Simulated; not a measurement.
# LaSiAl2Os2, PBE: a self-consistent calculation at fixed positions

Program: an electronic-structure code (development build), plane waves with its own PAW datasets. The cell is a known structure type with other elements put in, at an estimated volume. It was generated, and needn't be a real material.

## Input

Lengths are in Å, energies in eV and positions fractional. Keys for the starting density, mixing and convergence are left out.

```yaml
crystal:
  lattice:
    - [4.342064, 0.0, 0.0]
    - [0.0, 4.342064, 0.0]
    - [0.0, 0.0, 5.838196]
  atoms:
    - { symbol: La, position: [0.0, 0.0, 0.5] }
    - { symbol: Si, position: [0.0, 0.0, 0.0] }
    - { symbol: Al, position: [0.5, 0.5, 0.2537] }
    - { symbol: Al, position: [0.5, 0.5, 0.7463] }
    - { symbol: Os, position: [0.0, 0.5, 0.0] }
    - { symbol: Os, position: [0.5, 0.0, 0.0] }
kpoints:
  mp_grid: { grid: [4, 4, 3], shift: [0.0, 0.0, 0.0] }
magnetization:
  spin_polarized: false
scf:
  occupations: { method: fermi_dirac }
  lower_state_search: "off"
hamiltonian:
  pseudopotentials: { kind: paw }
  xc: pbe
basis:
  ecutwfc: 420
```

## Result

- Free energy: -30731.2481 eV per cell, -5121.8747 eV per atom (its zero depends on the PAW datasets)
- Energy extrapolated to zero smearing: -30731.1890 eV per cell
- Valence electrons: 53
- k-points at the start of the run: 12
- Spin: not polarised

Electrons near each atom are the smooth valence density's integral over a sphere (radii in Å: La 1.40, Si 1.40, Al 1.40, Os 1.40). The spheres may overlap, only waves up to 11 Å⁻¹ are summed, and the values aren't ionic charges.

| Atom | Electrons |
|---|---|
| La 1 | 8.22 |
| Si 2 | 5.17 |
| Al 3 | 2.28 |
| Al 4 | 2.28 |
| Os 5 | 15.28 |
| Os 6 | 15.28 |

Long-wave Fourier components of the smooth valence density, as its integral over the cell times exp(-iG·r), in electrons:

| h k l | d, Å | Re | Im |
|---|---|---|---|
| 0 0 1 | 5.838 | 22.0 | 0.00 |
| 0 1 0 | 4.342 | 5.92 | 0.00 |
| 1 0 0 | 4.342 | 5.92 | 0.00 |
| 0 1 1 | 3.484 | -3.39 | 0.00 |
| 0 1 -1 | 3.484 | -3.39 | 0.00 |
| 1 0 1 | 3.484 | -3.39 | 0.00 |
| 1 0 -1 | 3.484 | -3.39 | 0.00 |
| 1 1 0 | 3.070 | -12.4 | 0.00 |
| 1 -1 0 | 3.070 | -12.4 | 0.00 |
| 0 0 2 | 2.919 | 21.4 | 0.00 |
| 1 1 1 | 2.717 | -18.8 | 0.00 |
| 1 1 -1 | 2.717 | -18.8 | 0.00 |
| 1 -1 1 | 2.717 | -18.8 | 0.00 |
| 1 -1 -1 | 2.717 | -18.8 | 0.00 |

This state isn't known to be the ground state.
